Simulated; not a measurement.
# Mn2Cr4S8, PBE: a self-consistent calculation at fixed positions

Program: an electronic-structure code (development build), plane waves with its own PAW datasets. The cell matches entry 9012044 of the Crystallography Open Database, at 1.027 times its volume per atom.

## Input

Lengths are in Å, energies in eV and positions fractional. Keys for the starting density, mixing and convergence are left out.

```yaml
crystal:
  lattice:
    - [0.0, 5.100543, 5.100543]
    - [5.100543, 0.0, 5.100543]
    - [5.100543, 5.100543, 0.0]
  atoms:
    - { symbol: Mn, position: [0.0, 0.0, 0.0] }
    - { symbol: Mn, position: [0.25, 0.25, 0.25] }
    - { symbol: Cr, position: [0.625, 0.625, 0.625] }
    - { symbol: Cr, position: [0.125, 0.625, 0.625] }
    - { symbol: Cr, position: [0.625, 0.625, 0.125] }
    - { symbol: Cr, position: [0.625, 0.125, 0.625] }
    - { symbol: S, position: [0.3863, 0.3863, 0.3863] }
    - { symbol: S, position: [0.4089, 0.8637, 0.8637] }
    - { symbol: S, position: [0.3863, 0.3863, 0.8411] }
    - { symbol: S, position: [0.8637, 0.4089, 0.8637] }
    - { symbol: S, position: [0.8411, 0.3863, 0.3863] }
    - { symbol: S, position: [0.8637, 0.8637, 0.8637] }
    - { symbol: S, position: [0.3863, 0.8411, 0.3863] }
    - { symbol: S, position: [0.8637, 0.8637, 0.4089] }
kpoints:
  mp_grid: { grid: [3, 3, 3], shift: [0.0, 0.0, 0.0] }
magnetization:
  spin_polarized: false
scf:
  occupations: { method: fermi_dirac }
  lower_state_search: "off"
hamiltonian:
  pseudopotentials: { kind: paw }
  xc: pbe
basis:
  ecutwfc: 420
```

## Result

- Free energy: -28526.6681 eV per cell, -2037.6191 eV per atom (its zero depends on the PAW datasets)
- Energy extrapolated to zero smearing: -28526.1243 eV per cell
- Valence electrons: 134
- k-points at the start of the run: 4
- Spin: not polarised

Electrons near each atom are the smooth valence density's integral over a sphere (radii in Å: Mn 1.40, Cr 1.40, S 1.32). The spheres may overlap, only waves up to 11 Å⁻¹ are summed, and the values aren't ionic charges.

| Atom | Electrons |
|---|---|
| Mn 1 | 14.25 |
| Mn 2 | 14.25 |
| Cr 3 | 13.33 |
| Cr 4 | 13.33 |
| Cr 5 | 13.33 |
| Cr 6 | 13.33 |
| S 7 | 5.37 |
| S 8 | 5.37 |
| S 9 | 5.37 |
| S 10 | 5.37 |
| S 11 | 5.37 |
| S 12 | 5.37 |
| S 13 | 5.37 |
| S 14 | 5.37 |

Long-wave Fourier components of the smooth valence density, as its integral over the cell times exp(-iG·r), in electrons:

| h k l | d, Å | Re | Im |
|---|---|---|---|
| 0 0 1 | 5.890 | -7.00 | 7.00 |
| 0 1 0 | 5.890 | -7.00 | 7.00 |
| 1 0 0 | 5.890 | -7.00 | 7.00 |
| 1 1 1 | 5.890 | -7.00 | -7.00 |
| 0 1 -1 | 3.607 | 23.3 | 0.00 |
| 1 0 -1 | 3.607 | 23.3 | 0.00 |
| 1 1 2 | 3.607 | 23.3 | 0.00 |
| 1 2 1 | 3.607 | 23.3 | 0.00 |
| 1 -1 0 | 3.607 | 23.3 | 0.00 |
| 2 1 1 | 3.607 | 23.3 | 0.00 |
| 0 1 2 | 3.076 | 23.4 | 23.4 |
| 0 2 1 | 3.076 | 23.4 | 23.4 |
| 1 0 2 | 3.076 | 23.4 | 23.4 |
| 1 1 -1 | 3.076 | 23.4 | -23.4 |

This state isn't known to be the ground state.
